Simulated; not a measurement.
# Cu4Cl4O2, r2SCAN: a self-consistent calculation at fixed positions

Program: an electronic-structure code (development build), plane waves with its own PAW datasets. The cell is strained, with displaced atoms. It was generated, and needn't be a real material.

## Input

Lengths are in Å, energies in eV and positions fractional. Keys for the starting density, mixing and convergence are left out.

```yaml
crystal:
  lattice:
    - [-3.795874, 4.764326, 0.010815]
    - [3.502108, -0.217014, 4.663144]
    - [3.552223, 4.575279, -0.253523]
  atoms:
    - { symbol: Cu, position: [0.52665, 0.013935, 0.474722] }
    - { symbol: Cu, position: [0.503561, 0.982636, 0.015941] }
    - { symbol: Cu, position: [0.986087, 0.52024, 0.485686] }
    - { symbol: Cu, position: [0.502232, 0.494802, 0.488177] }
    - { symbol: Cl, position: [0.331698, 0.651528, 0.937113] }
    - { symbol: Cl, position: [0.911315, 0.852991, 0.325743] }
    - { symbol: Cl, position: [0.653457, 0.334256, 0.064795] }
    - { symbol: Cl, position: [0.069916, 0.142102, 0.688225] }
    - { symbol: O, position: [0.615462, 0.252015, 0.63182] }
    - { symbol: O, position: [0.377944, 0.741054, 0.405531] }
kpoints:
  mp_grid: { grid: [4, 4, 4], shift: [0.5, 0.5, 0.5] }
magnetization:
  spin_polarized: false
scf:
  occupations: { method: fermi_dirac }
  lower_state_search: "off"
hamiltonian:
  pseudopotentials: { kind: paw }
  xc: r2scan
basis:
  ecutwfc: 500
```

## Result

- Free energy: -31996.5924 eV per cell, -3199.6592 eV per atom (its zero depends on the PAW datasets)
- Energy extrapolated to zero smearing: -31996.4891 eV per cell
- Valence electrons: 116
- k-points at the start of the run: 32
- Spin: not polarised

Electrons near each atom are the smooth valence density's integral over a sphere (radii in Å: Cu 1.40, Cl 1.28, O 0.95). The spheres may overlap, only waves up to 11 Å⁻¹ are summed, and the values aren't ionic charges.

| Atom | Electrons |
|---|---|
| Cu 1 | 19.48 |
| Cu 2 | 19.25 |
| Cu 3 | 18.73 |
| Cu 4 | 19.08 |
| Cl 5 | 6.36 |
| Cl 6 | 6.32 |
| Cl 7 | 6.42 |
| Cl 8 | 6.22 |
| O 9 | 5.72 |
| O 10 | 5.80 |

Long-wave Fourier components of the smooth valence density, as its integral over the cell times exp(-iG·r), in electrons:

| h k l | d, Å | Re | Im |
|---|---|---|---|
| 1 0 0 | 5.090 | -37.9 | 5.01 |
| 0 0 1 | 5.041 | -36.3 | -6.00 |
| 1 -1 0 | 4.977 | -34.9 | -0.39 |
| 0 1 0 | 4.781 | 0.40 | 1.77 |
| 0 1 1 | 4.662 | 36.6 | -1.01 |
| 1 0 1 | 4.660 | 0.57 | -0.22 |
| 1 -1 -1 | 3.663 | -0.96 | 0.60 |
| 1 -1 1 | 3.432 | -3.28 | 7.83 |
| 1 1 1 | 3.250 | 4.29 | -0.34 |
| 1 0 -1 | 3.017 | -3.41 | -6.74 |
| 2 -1 0 | 2.959 | 22.4 | -7.96 |
| 0 1 -1 | 2.884 | 15.4 | 1.55 |
| 1 1 0 | 2.836 | -14.3 | 4.08 |
| 1 -2 -1 | 2.809 | 2.12 | -6.47 |

This state isn't known to be the ground state.
